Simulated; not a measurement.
# Te2Au2Rb2, a composed functional: a self-consistent calculation at fixed positions

Program: an electronic-structure code (development build), plane waves with its own PAW datasets. The cell matches entry 1510283 of the Crystallography Open Database, at 0.996 times its volume per atom.

## Input

Lengths are in Å, energies in eV and positions fractional. Keys for the starting density, mixing and convergence are left out.

```yaml
crystal:
  lattice:
    - [5.9270234, 0.0, 0.0]
    - [0.0, 5.07032089, 0.0]
    - [0.0, 0.0, 7.19410438]
  atoms:
    - { symbol: Te, position: [0.25, 0.0, 0.2965] }
    - { symbol: Te, position: [0.75, 0.0, 0.7035] }
    - { symbol: Au, position: [0.0, 0.0, 0.0] }
    - { symbol: Au, position: [0.5, 0.0, 0.0] }
    - { symbol: Rb, position: [0.25, 0.5, 0.7073] }
    - { symbol: Rb, position: [0.75, 0.5, 0.2927] }
kpoints:
  mp_grid: { grid: [3, 4, 3], shift: [0.0, 0.0, 0.5] }
magnetization:
  spin_polarized: false
scf:
  occupations: { method: methfessel_paxton, width: 0.0224 }
  lower_state_search: "off"
hamiltonian:
  pseudopotentials: { kind: paw }
  xc: { exchange: r2scan, correlation: pbe }
basis:
  ecutwfc: 500
```

## Result

- Free energy: -46872.0070 eV per cell, -7812.0012 eV per atom (its zero depends on the PAW datasets)
- Energy extrapolated to zero smearing: -46872.0070 eV per cell
- Valence electrons: 88
- k-points at the start of the run: 12
- Spin: not polarised

Electrons near each atom are the smooth valence density's integral over a sphere (radii in Å: Te 1.40, Au 1.40, Rb 1.40). The spheres may overlap, only waves up to 11 Å⁻¹ are summed, and the values aren't ionic charges.

| Atom | Electrons |
|---|---|
| Te 1 | 14.22 |
| Te 2 | 14.22 |
| Au 3 | 17.92 |
| Au 4 | 17.92 |
| Rb 5 | 7.47 |
| Rb 6 | 7.47 |

Long-wave Fourier components of the smooth valence density, as its integral over the cell times exp(-iG·r), in electrons:

| h k l | d, Å | Re | Im |
|---|---|---|---|
| 0 0 1 | 7.194 | 22.4 | 0.00 |
| 0 1 0 | 5.070 | 44.8 | 0.00 |
| 1 0 1 | 4.574 | -12.2 | 0.00 |
| 1 0 -1 | 4.574 | 12.2 | 0.00 |
| 0 1 1 | 4.144 | 25.4 | 0.00 |
| 0 1 -1 | 4.144 | 25.4 | 0.00 |
| 0 0 2 | 3.597 | -0.07 | 0.00 |
| 1 1 1 | 3.397 | -29.0 | 0.00 |
| 1 1 -1 | 3.397 | 29.0 | 0.00 |
| 1 -1 1 | 3.397 | -29.0 | 0.00 |
| 1 -1 -1 | 3.397 | 29.0 | 0.00 |
| 1 0 2 | 3.075 | 6.35 | 0.00 |
| 1 0 -2 | 3.075 | -6.35 | 0.00 |
| 2 0 0 | 2.963 | -3.57 | 0.00 |

This state isn't known to be the ground state.
